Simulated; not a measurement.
# Ba2CaOsO6, PBEsol +U: a self-consistent calculation at fixed positions

Program: an electronic-structure code (development build), plane waves with its own PAW datasets. The cell is strained, with displaced atoms. It was generated, and needn't be a real material.

## Input

Lengths are in Å, energies in eV and positions fractional. Keys for the starting density, mixing and convergence are left out.

```yaml
crystal:
  lattice:
    - [0.026083, 4.417644, 4.043793]
    - [4.236245, 0.009437, 4.060439]
    - [4.21527, 4.413315, 0.030412]
  atoms:
    - { symbol: Ba, position: [0.207502, 0.288502, 0.257029] }
    - { symbol: Ba, position: [0.738415, 0.784881, 0.724596] }
    - { symbol: Ca, position: [0.534627, 0.48944, 0.482599] }
    - { symbol: Os, position: [0.002445, 0.019066, 0.011204], spin: 2.0 }
    - { symbol: O, position: [0.768307, 0.20183, 0.263227] }
    - { symbol: O, position: [0.248898, 0.78383, 0.232234] }
    - { symbol: O, position: [0.255318, 0.751054, 0.766961] }
    - { symbol: O, position: [0.756231, 0.209954, 0.8334] }
    - { symbol: O, position: [0.20059, 0.262524, 0.762334] }
    - { symbol: O, position: [0.749876, 0.800313, 0.230559] }
kpoints:
  mp_grid: { grid: [4, 4, 4], shift: [0.0, 0.0, 0.5] }
magnetization:
  spin_polarized: true
scf:
  occupations: { method: gaussian, width: 0.011 }
  lower_state_search: "off"
hamiltonian:
  pseudopotentials: { kind: paw }
  xc: pbesol
  hubbard:
    projectors: all-electron-ortho-atomic
    sites: [{ l: d, u_eff: 0.96, site: 3 }]
basis:
  ecutwfc: 420
```

## Result

- Free energy: -28140.7438 eV per cell, -2814.0744 eV per atom (its zero depends on the PAW datasets)
- Energy extrapolated to zero smearing: -28140.7437 eV per cell
- Valence electrons: 82
- k-points at the start of the run: 32
- Spin: collinear
- Total spin moment of the cell: about 2.0 μB

Electrons near each atom are the smooth valence density's integral over a sphere (radii in Å: Ba 1.40, Ca 1.40, Os 1.40, O 0.95). The spheres may overlap, only waves up to 11 Å⁻¹ are summed, and the values aren't ionic charges. The spin moments are the program's own, from other spheres that don't overlap.

| Atom | Electrons | Spin moment, μB |
|---|---|---|
| Ba 1 | 7.35 | 0.01 |
| Ba 2 | 7.36 | 0.01 |
| Ca 3 | 8.84 | 0.01 |
| Os 4 | 15.92 | 0.72 |
| O 5 | 5.77 | 0.08 |
| O 6 | 5.60 | 0.07 |
| O 7 | 5.57 | 0.06 |
| O 8 | 5.68 | 0.11 |
| O 9 | 5.75 | 0.09 |
| O 10 | 5.70 | 0.04 |

Eigenvalues of the Hubbard occupation matrices (spin up; spin down):

- Os 4 5d: 0.49 0.49 0.69 0.83 0.98; 0.43 0.44 0.46 0.46 0.47

Long-wave Fourier components of the smooth valence density, as its integral over the cell times exp(-iG·r), in electrons:

| h k l | d, Å | Re | Im |
|---|---|---|---|
| 1 1 1 | 4.890 | 9.05 | -2.40 |
| 0 1 0 | 4.876 | 9.92 | -1.69 |
| 1 0 0 | 4.848 | 8.36 | 1.82 |
| 0 0 1 | 4.841 | 7.94 | -2.45 |
| 1 0 1 | 4.411 | 18.9 | -2.11 |
| 0 1 1 | 4.213 | 17.7 | -3.38 |
| 1 1 0 | 4.037 | 18.0 | -0.71 |
| 1 1 2 | 3.048 | 13.8 | 2.75 |
| 1 -1 0 | 3.045 | 11.7 | 7.48 |
| 2 1 1 | 2.983 | 12.4 | -2.32 |
| 0 1 -1 | 2.973 | 13.4 | -0.24 |
| 1 2 1 | 2.931 | 11.9 | -5.01 |
| 1 0 -1 | 2.898 | 11.0 | -0.33 |
| 2 1 2 | 2.632 | 1.56 | 0.09 |

This state isn't known to be the ground state.
